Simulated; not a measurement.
# ZrYO4, a composed functional: a self-consistent calculation at fixed positions

Program: an electronic-structure code (development build), plane waves with its own PAW datasets. The cell is a known structure type with other elements put in, then strained and with its atoms displaced. It was generated, and needn't be a real material.

## Input

Lengths are in Å, energies in eV and positions fractional. Keys for the starting density, mixing and convergence are left out.

```yaml
crystal:
  lattice:
    - [2.541645, 2.748017, -0.001902]
    - [2.575194, -2.779302, 0.061341]
    - [-0.062461, 0.061974, -5.333113]
  atoms:
    - { symbol: Zr, position: [0.993585, 0.998225, 0.000135] }
    - { symbol: "Y", position: [0.474105, 0.516786, 0.48876] }
    - { symbol: O, position: [0.514364, 0.997282, 0.758415] }
    - { symbol: O, position: [0.043338, 0.499545, 0.22717] }
    - { symbol: O, position: [0.491032, 0.934488, 0.265897] }
    - { symbol: O, position: [0.999443, 0.455453, 0.742553] }
kpoints:
  mp_grid: { grid: [5, 5, 4], shift: [0.5, 0.5, 0.5] }
magnetization:
  spin_polarized: false
scf:
  occupations: { method: methfessel_paxton, width: 0.0549 }
  lower_state_search: "off"
hamiltonian:
  pseudopotentials: { kind: paw }
  xc: { exchange: { slater: 0.14, pbe: 0.86 }, correlation: pbe }
basis:
  ecutwfc: 420
```

## Result

- Free energy: -10256.4521 eV per cell, -1709.4087 eV per atom (its zero depends on the PAW datasets)
- Energy extrapolated to zero smearing: -10256.4522 eV per cell
- Valence electrons: 47
- k-points at the start of the run: 50
- Spin: not polarised

Electrons near each atom are the smooth valence density's integral over a sphere (radii in Å: Zr 1.40, Y 1.40, O 0.95). The spheres may overlap, only waves up to 11 Å⁻¹ are summed, and the values aren't ionic charges.

| Atom | Electrons |
|---|---|
| Zr 1 | 9.85 |
| Y 2 | 9.28 |
| O 3 | 5.63 |
| O 4 | 5.68 |
| O 5 | 5.69 |
| O 6 | 5.63 |

Long-wave Fourier components of the smooth valence density, as its integral over the cell times exp(-iG·r), in electrons:

| h k l | d, Å | Re | Im |
|---|---|---|---|
| 0 0 1 | 5.331 | 1.06 | -0.51 |
| 0 1 0 | 3.776 | 0.38 | 1.46 |
| 1 0 0 | 3.732 | 0.49 | -1.94 |
| 0 1 -1 | 3.130 | 7.91 | -1.55 |
| 1 0 -1 | 3.059 | 13.9 | 0.42 |
| 1 0 1 | 3.055 | 9.95 | 1.58 |
| 0 1 1 | 3.035 | 13.6 | 0.26 |
| 1 -1 0 | 2.763 | -6.53 | 5.75 |
| 0 0 2 | 2.666 | -6.68 | 0.35 |
| 1 1 0 | 2.558 | -6.25 | -1.09 |
| 1 -1 1 | 2.476 | 1.36 | -1.49 |
| 1 -1 -1 | 2.430 | -0.64 | -0.44 |
| 1 1 -1 | 2.327 | 0.09 | 1.02 |
| 1 1 1 | 2.286 | 0.26 | -0.28 |

This state isn't known to be the ground state.
